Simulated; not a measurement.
# Te2Si2Rh2, a composed functional: a self-consistent calculation at fixed positions

Program: an electronic-structure code (development build), plane waves with its own PAW datasets. The cell is a known structure type with other elements put in, then strained and with its atoms displaced. It was generated, and needn't be a real material.

## Input

Lengths are in Å, energies in eV and positions fractional. Keys for the starting density, mixing and convergence are left out.

```yaml
crystal:
  lattice:
    - [2.079205, 3.603517, -0.001941]
    - [-2.105347, 3.618611, -0.021125]
    - [0.032151, -0.022318, 7.066534]
  atoms:
    - { symbol: Te, position: [0.966828, 0.018016, 0.027285] }
    - { symbol: Te, position: [0.009146, 0.027897, 0.477884] }
    - { symbol: Si, position: [0.288034, 0.336773, 0.30231] }
    - { symbol: Si, position: [0.307073, 0.343678, 0.717963] }
    - { symbol: Rh, position: [0.618544, 0.70927, 0.241674] }
    - { symbol: Rh, position: [0.626324, 0.668301, 0.758957] }
kpoints:
  mp_grid: { grid: [5, 5, 3], shift: [0.5, 0.5, 0.0] }
magnetization:
  spin_polarized: false
scf:
  occupations: { method: gaussian, width: 0.033 }
  lower_state_search: "off"
hamiltonian:
  pseudopotentials: { kind: paw }
  xc: { exchange: { b88: 0.56, rpbe: 0.44 }, correlation: lda }
basis:
  ecutwfc: 420
```

## Result

- Free energy: -28345.2589 eV per cell, -4724.2098 eV per atom (its zero depends on the PAW datasets)
- Energy extrapolated to zero smearing: -28345.2579 eV per cell
- Valence electrons: 74
- k-points at the start of the run: 38
- Spin: not polarised

Electrons near each atom are the smooth valence density's integral over a sphere (radii in Å: Te 1.40, Si 1.40, Rh 1.40). The spheres may overlap, only waves up to 11 Å⁻¹ are summed, and the values aren't ionic charges.

| Atom | Electrons |
|---|---|
| Te 1 | 14.12 |
| Te 2 | 14.26 |
| Si 3 | 3.77 |
| Si 4 | 3.51 |
| Rh 5 | 16.56 |
| Rh 6 | 16.41 |

Long-wave Fourier components of the smooth valence density, as its integral over the cell times exp(-iG·r), in electrons:

| h k l | d, Å | Re | Im |
|---|---|---|---|
| 0 0 1 | 7.066 | -0.05 | -4.29 |
| 0 1 0 | 3.632 | 10.4 | 16.8 |
| 1 1 0 | 3.611 | 9.89 | -21.7 |
| 1 0 0 | 3.609 | 2.65 | 15.6 |
| 0 0 2 | 3.533 | -6.59 | -0.21 |
| 0 1 -1 | 3.245 | -0.70 | 8.23 |
| 1 1 -1 | 3.224 | -0.35 | 2.18 |
| 1 0 1 | 3.220 | -1.07 | 1.33 |
| 0 1 1 | 3.216 | 0.63 | -3.50 |
| 1 0 -1 | 3.208 | -0.77 | 6.90 |
| 1 1 1 | 3.207 | 0.79 | 0.89 |
| 0 1 -2 | 2.547 | 22.2 | -17.3 |
| 1 1 -2 | 2.533 | 21.6 | 15.5 |
| 1 0 2 | 2.531 | 29.2 | -11.0 |

This state isn't known to be the ground state.
